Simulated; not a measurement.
# H4Re4La2, a composed functional: a self-consistent calculation at fixed positions

Program: an electronic-structure code (development build), plane waves with its own PAW datasets. The cell is a known structure type with other elements put in, at an estimated volume. It was generated, and needn't be a real material.

## Input

Lengths are in Å, energies in eV and positions fractional. Keys for the starting density, mixing and convergence are left out.

```yaml
crystal:
  lattice:
    - [0.0, 3.85780576, 0.0]
    - [3.94216038, 0.0, 0.0]
    - [1.97107969, 1.92890288, -9.78979107]
  atoms:
    - { symbol: H, position: [0.606, 0.356, 0.288] }
    - { symbol: H, position: [0.394, 0.644, 0.712] }
    - { symbol: Re, position: [0.9629, 0.7129, 0.5742] }
    - { symbol: Re, position: [0.0371, 0.2871, 0.4258] }
    - { symbol: Re, position: [0.4619, 0.2119, 0.5762] }
    - { symbol: Re, position: [0.5381, 0.7881, 0.4238] }
    - { symbol: La, position: [0.165, 0.915, 0.17] }
    - { symbol: La, position: [0.835, 0.085, 0.83] }
    - { symbol: H, position: [0.716, 0.466, 0.068] }
    - { symbol: H, position: [0.284, 0.534, 0.932] }
kpoints:
  mp_grid: { grid: [5, 5, 2], shift: [0.0, 0.0, 0.5] }
magnetization:
  spin_polarized: false
scf:
  occupations: { method: fermi_dirac }
  lower_state_search: "off"
hamiltonian:
  pseudopotentials: { kind: paw }
  xc:
    exchange: { pbe: { weight: 1.0, kappa: 0.457, mu: 0.137 } }
    correlation: pbe
basis:
  ecutwfc: 420
```

## Result

- Free energy: -55321.1847 eV per cell, -5532.1185 eV per atom (its zero depends on the PAW datasets)
- Energy extrapolated to zero smearing: -55321.0809 eV per cell
- Valence electrons: 86
- k-points at the start of the run: 25
- Spin: not polarised

Electrons near each atom are the smooth valence density's integral over a sphere (radii in Å: H 0.66, Re 1.40, La 1.40). The spheres may overlap, only waves up to 11 Å⁻¹ are summed, and the values aren't ionic charges.

| Atom | Electrons |
|---|---|
| H 1 | 0.51 |
| H 2 | 0.51 |
| Re 3 | 14.42 |
| Re 4 | 14.42 |
| Re 5 | 14.41 |
| Re 6 | 14.41 |
| La 7 | 8.23 |
| La 8 | 8.23 |
| H 9 | 0.54 |
| H 10 | 0.54 |

Long-wave Fourier components of the smooth valence density, as its integral over the cell times exp(-iG·r), in electrons:

| h k l | d, Å | Re | Im |
|---|---|---|---|
| 0 0 1 | 9.790 | -39.5 | 0.00 |
| 0 0 2 | 4.895 | 19.6 | 0.00 |
| 0 1 0 | 3.865 | 7.41 | 0.00 |
| 0 1 1 | 3.865 | 7.40 | 0.00 |
| 1 0 0 | 3.785 | 4.21 | 0.00 |
| 1 0 1 | 3.785 | -4.21 | 0.00 |
| 0 1 2 | 3.374 | -0.71 | 0.00 |
| 0 1 -1 | 3.374 | -0.71 | 0.00 |
| 1 0 2 | 3.321 | -7.62 | 0.00 |
| 1 0 -1 | 3.321 | 7.62 | 0.00 |
| 0 0 3 | 3.263 | -13.5 | 0.00 |
| 0 1 3 | 2.778 | -6.40 | 0.00 |
| 0 1 -2 | 2.778 | -6.40 | 0.00 |
| 1 0 3 | 2.748 | -3.41 | 0.00 |

This state isn't known to be the ground state.
